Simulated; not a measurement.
# Rh6In6Tm6, PBE +U: a self-consistent calculation at fixed positions

Program: an electronic-structure code (development build), plane waves with its own PAW datasets. The cell is strained, with displaced atoms. It was generated, and needn't be a real material.

## Input

Lengths are in Å, energies in eV and positions fractional. Keys for the starting density, mixing and convergence are left out.

```yaml
crystal:
  lattice:
    - [3.777497, 6.486464, -0.012605]
    - [-3.64018, 6.407184, -0.029156]
    - [0.016856, -0.024555, 7.313877]
  atoms:
    - { symbol: Rh, position: [0.012927, 0.018681, 0.285042] }
    - { symbol: Rh, position: [0.986513, 0.052386, 0.744279] }
    - { symbol: In, position: [0.696297, 0.247033, 0.017891] }
    - { symbol: In, position: [0.739025, 0.267942, 0.510072] }
    - { symbol: In, position: [0.257289, 0.015041, 0.987718] }
    - { symbol: In, position: [0.245515, 0.018912, 0.467918] }
    - { symbol: In, position: [0.982769, 0.729681, 0.97831] }
    - { symbol: In, position: [0.979277, 0.745604, 0.519995] }
    - { symbol: Tm, position: [0.385461, 0.623397, 0.271698] }
    - { symbol: Tm, position: [0.384052, 0.598137, 0.779521] }
    - { symbol: Tm, position: [0.586416, 0.022475, 0.237799] }
    - { symbol: Tm, position: [0.659619, 0.929152, 0.760875] }
    - { symbol: Tm, position: [0.982452, 0.437499, 0.24313] }
    - { symbol: Tm, position: [0.000444, 0.389354, 0.759097] }
    - { symbol: Rh, position: [0.326125, 0.349697, 0.992419] }
    - { symbol: Rh, position: [0.318085, 0.379139, 0.472292] }
    - { symbol: Rh, position: [0.645349, 0.64335, 0.994903] }
    - { symbol: Rh, position: [0.657385, 0.685639, 0.523937] }
kpoints:
  mp_grid: { grid: [3, 3, 3], shift: [0.5, 0.5, 0.0] }
magnetization:
  spin_polarized: false
scf:
  occupations: { method: fermi_dirac }
hamiltonian:
  pseudopotentials: { kind: paw }
  xc: pbe
  hubbard:
    sites: [{ species: Tm, l: f, u_eff: 2.29 }]
    projectors: all-electron-ortho-atomic
basis:
  ecutwfc: 420
```

## Result

- Free energy: -149469.8922 eV per cell, -8303.8829 eV per atom (its zero depends on the PAW datasets)
- Energy extrapolated to zero smearing: -149469.3443 eV per cell
- Valence electrons: 318
- k-points at the start of the run: 14
- Spin: not polarised

Electrons near each atom are the smooth valence density's integral over a sphere (radii in Å: Rh 1.40, In 1.40, Tm 1.40). The spheres may overlap, only waves up to 11 Å⁻¹ are summed, and the values aren't ionic charges.

| Atom | Electrons |
|---|---|
| Rh 1 | 16.66 |
| Rh 2 | 16.58 |
| In 3 | 11.81 |
| In 4 | 11.81 |
| In 5 | 11.70 |
| In 6 | 11.98 |
| In 7 | 11.75 |
| In 8 | 11.79 |
| Tm 9 | 21.11 |
| Tm 10 | 21.13 |
| Tm 11 | 21.04 |
| Tm 12 | 21.26 |
| Tm 13 | 21.03 |
| Tm 14 | 21.16 |
| Rh 15 | 16.50 |
| Rh 16 | 16.35 |
| Rh 17 | 16.40 |
| Rh 18 | 16.42 |

Eigenvalues of the Hubbard occupation matrices (for one spin):

- Tm 9 4f: 0.43 0.97 0.98 0.98 0.99 0.99 0.99
- Tm 10 4f: 0.44 0.97 0.97 0.98 0.99 0.99 0.99
- Tm 11 4f: 0.45 0.97 0.98 0.98 0.98 0.99 0.99
- Tm 12 4f: 0.47 0.97 0.97 0.97 0.98 0.99 0.99
- Tm 13 4f: 0.43 0.97 0.98 0.99 0.99 0.99 0.99
- Tm 14 4f: 0.45 0.97 0.98 0.98 0.98 0.99 0.99

Long-wave Fourier components of the smooth valence density, as its integral over the cell times exp(-iG·r), in electrons:

| h k l | d, Å | Re | Im |
|---|---|---|---|
| 0 0 1 | 7.314 | 2.80 | 2.14 |
| 1 0 0 | 6.489 | -1.60 | 2.44 |
| 1 1 0 | 6.446 | -5.84 | -1.01 |
| 0 1 0 | 6.370 | -13.9 | 5.29 |
| 1 0 1 | 4.856 | -20.9 | 9.21 |
| 1 0 -1 | 4.852 | 1.95 | -8.81 |
| 1 1 -1 | 4.852 | -8.93 | 4.06 |
| 0 1 -1 | 4.821 | 3.03 | -1.36 |
| 1 1 1 | 4.820 | -2.97 | 1.79 |
| 0 1 1 | 4.786 | -11.9 | -5.55 |
| 2 1 0 | 3.753 | -3.14 | -46.6 |
| 1 -1 0 | 3.708 | 14.7 | 49.6 |
| 1 2 0 | 3.684 | 8.00 | 12.6 |
| 0 0 2 | 3.657 | -26.7 | 20.2 |

This state isn't known to be the ground state.
